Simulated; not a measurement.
# Mg2S2O8, r2SCAN: a self-consistent calculation at fixed positions

Program: an electronic-structure code (development build), plane waves with its own PAW datasets. The cell is strained, with displaced atoms. It was generated, and needn't be a real material.

## Input

Lengths are in Å, energies in eV and positions fractional. Keys for the starting density, mixing and convergence are left out.

```yaml
crystal:
  lattice:
    - [2.633978, 4.010263, -0.005085]
    - [2.633042, -4.009648, 0.002797]
    - [0.002872, 0.0065, -6.613376]
  atoms:
    - { symbol: Mg, position: [0.013909, 0.983517, 0.992951] }
    - { symbol: Mg, position: [0.044129, 0.008157, 0.485455] }
    - { symbol: S, position: [0.357084, 0.653569, 0.777733] }
    - { symbol: S, position: [0.690008, 0.353529, 0.246806] }
    - { symbol: O, position: [0.268854, 0.767231, 0.942836] }
    - { symbol: O, position: [0.748164, 0.224164, 0.427424] }
    - { symbol: O, position: [0.740721, 0.220716, 0.057481] }
    - { symbol: O, position: [0.242685, 0.783268, 0.57313] }
    - { symbol: O, position: [0.695358, 0.774207, 0.762766] }
    - { symbol: O, position: [0.278015, 0.244962, 0.247154] }
    - { symbol: O, position: [0.738764, 0.701211, 0.234725] }
    - { symbol: O, position: [0.180575, 0.261933, 0.772244] }
kpoints:
  mp_grid: { grid: [4, 4, 3], shift: [0.5, 0.5, 0.0] }
magnetization:
  spin_polarized: false
scf:
  occupations: { method: fermi_dirac }
  lower_state_search: "off"
hamiltonian:
  pseudopotentials: { kind: paw }
  xc: r2scan
basis:
  ecutwfc: 500
```

## Result

- Free energy: -10213.4327 eV per cell, -851.1194 eV per atom (its zero depends on the PAW datasets)
- Energy extrapolated to zero smearing: -10213.4327 eV per cell
- Valence electrons: 80
- k-points at the start of the run: 24
- Spin: not polarised

Electrons near each atom are the smooth valence density's integral over a sphere (radii in Å: Mg 1.40, S 1.32, O 0.95). The spheres may overlap, only waves up to 11 Å⁻¹ are summed, and the values aren't ionic charges.

| Atom | Electrons |
|---|---|
| Mg 1 | 9.74 |
| Mg 2 | 9.69 |
| S 3 | 9.02 |
| S 4 | 8.86 |
| O 5 | 6.17 |
| O 6 | 6.01 |
| O 7 | 5.97 |
| O 8 | 5.81 |
| O 9 | 5.95 |
| O 10 | 5.71 |
| O 11 | 5.81 |
| O 12 | 5.75 |

Long-wave Fourier components of the smooth valence density, as the integral over the cell of the density times exp(-iG·r), in electrons:

| h k l | d, Å | Re | Im |
|---|---|---|---|
| 0 0 1 | 6.613 | 3.24 | -0.58 |
| 1 0 0 | 4.403 | 10.7 | -2.36 |
| 0 1 0 | 4.402 | 14.4 | 0.12 |
| 1 -1 0 | 4.010 | 11.4 | -0.10 |
| 1 0 1 | 3.668 | 11.5 | 1.93 |
| 0 1 -1 | 3.665 | 12.1 | 0.17 |
| 0 1 1 | 3.664 | -13.6 | 3.09 |
| 1 0 -1 | 3.662 | -13.3 | 0.65 |
| 1 -1 1 | 3.432 | -9.62 | 1.32 |
| 1 -1 -1 | 3.426 | 11.5 | 2.92 |
| 0 0 2 | 3.307 | 3.77 | 3.70 |
| 1 0 2 | 2.646 | 15.8 | -1.57 |
| 0 1 -2 | 2.644 | 16.1 | -0.73 |
| 0 1 2 | 2.643 | 19.3 | 2.04 |

This state isn't known to be the ground state.
